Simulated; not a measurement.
# La2GeMgO5, a composed functional: a self-consistent calculation at fixed positions

Program: an electronic-structure code (development build), plane waves with its own PAW datasets. The cell is a crystal's, with a point defect. It was generated, and needn't be a real material.

## Input

Lengths are in Å, energies in eV and positions fractional. Keys for the starting density, mixing and convergence are left out.

```yaml
crystal:
  lattice:
    - [2.861192, 1.663502, 4.641713]
    - [-2.870462, 1.548335, 4.68871]
    - [-0.104373, -3.255759, 4.680942]
  atoms:
    - { symbol: La, position: [0.724759, 0.781621, 0.770734] }
    - { symbol: Ge, position: [0.537318, 0.481564, 0.469439] }
    - { symbol: Mg, position: [0.991192, 0.969103, 0.020985] }
    - { symbol: O, position: [0.702815, 0.252308, 0.797498] }
    - { symbol: O, position: [0.801348, 0.72005, 0.218435] }
    - { symbol: O, position: [0.146344, 0.353737, 0.728048] }
    - { symbol: O, position: [0.717689, 0.238303, 0.311106] }
    - { symbol: O, position: [0.309029, 0.735107, 0.259044] }
    - { symbol: La, position: [0.286289, 0.321075, 0.199139] }
kpoints:
  mp_grid: { grid: [4, 4, 4], shift: [0.0, 0.5, 0.0] }
magnetization:
  spin_polarized: false
scf:
  occupations: { method: cold, width: 0.0243 }
  lower_state_search: "off"
hamiltonian:
  pseudopotentials: { kind: paw }
  xc: { exchange: r2scan, correlation: pbesol }
basis:
  ecutwfc: 500
```

## Result

- Free energy: -21645.3899 eV per cell, -2405.0433 eV per atom (its zero depends on the PAW datasets)
- Energy extrapolated to zero smearing: -21645.3899 eV per cell
- Valence electrons: 76
- k-points at the start of the run: 32
- Spin: not polarised

Electrons near each atom are the smooth valence density's integral over a sphere (radii in Å: La 1.40, Ge 1.40, Mg 1.40, O 0.95). The spheres may overlap, only waves up to 11 Å⁻¹ are summed, and the values aren't ionic charges.

| Atom | Electrons |
|---|---|
| La 1 | 8.14 |
| Ge 2 | 14.51 |
| Mg 3 | 9.85 |
| O 4 | 5.75 |
| O 5 | 5.82 |
| O 6 | 5.65 |
| O 7 | 5.90 |
| O 8 | 5.81 |
| La 9 | 8.15 |

Long-wave Fourier components of the smooth valence density, as its integral over the cell times exp(-iG·r), in electrons:

| h k l | d, Å | Re | Im |
|---|---|---|---|
| 1 0 0 | 4.704 | -5.18 | 9.30 |
| 1 1 1 | 4.670 | -3.80 | -5.08 |
| 0 0 1 | 4.599 | -0.42 | -7.91 |
| 0 1 0 | 4.598 | -9.38 | -3.43 |
| 0 1 1 | 4.116 | 21.4 | 6.08 |
| 1 1 0 | 3.981 | 12.8 | 6.68 |
| 1 0 1 | 3.967 | 11.3 | 2.55 |
| 1 0 -1 | 2.870 | 18.3 | -4.63 |
| 1 -1 0 | 2.864 | 14.9 | 0.25 |
| 1 2 1 | 2.854 | 17.6 | -0.05 |
| 2 1 1 | 2.850 | 12.2 | -2.41 |
| 1 1 2 | 2.849 | 19.2 | 8.61 |
| 0 1 -1 | 2.772 | 9.72 | 2.03 |
| 1 -1 -1 | 2.480 | 5.21 | 2.37 |

This state isn't known to be the ground state.
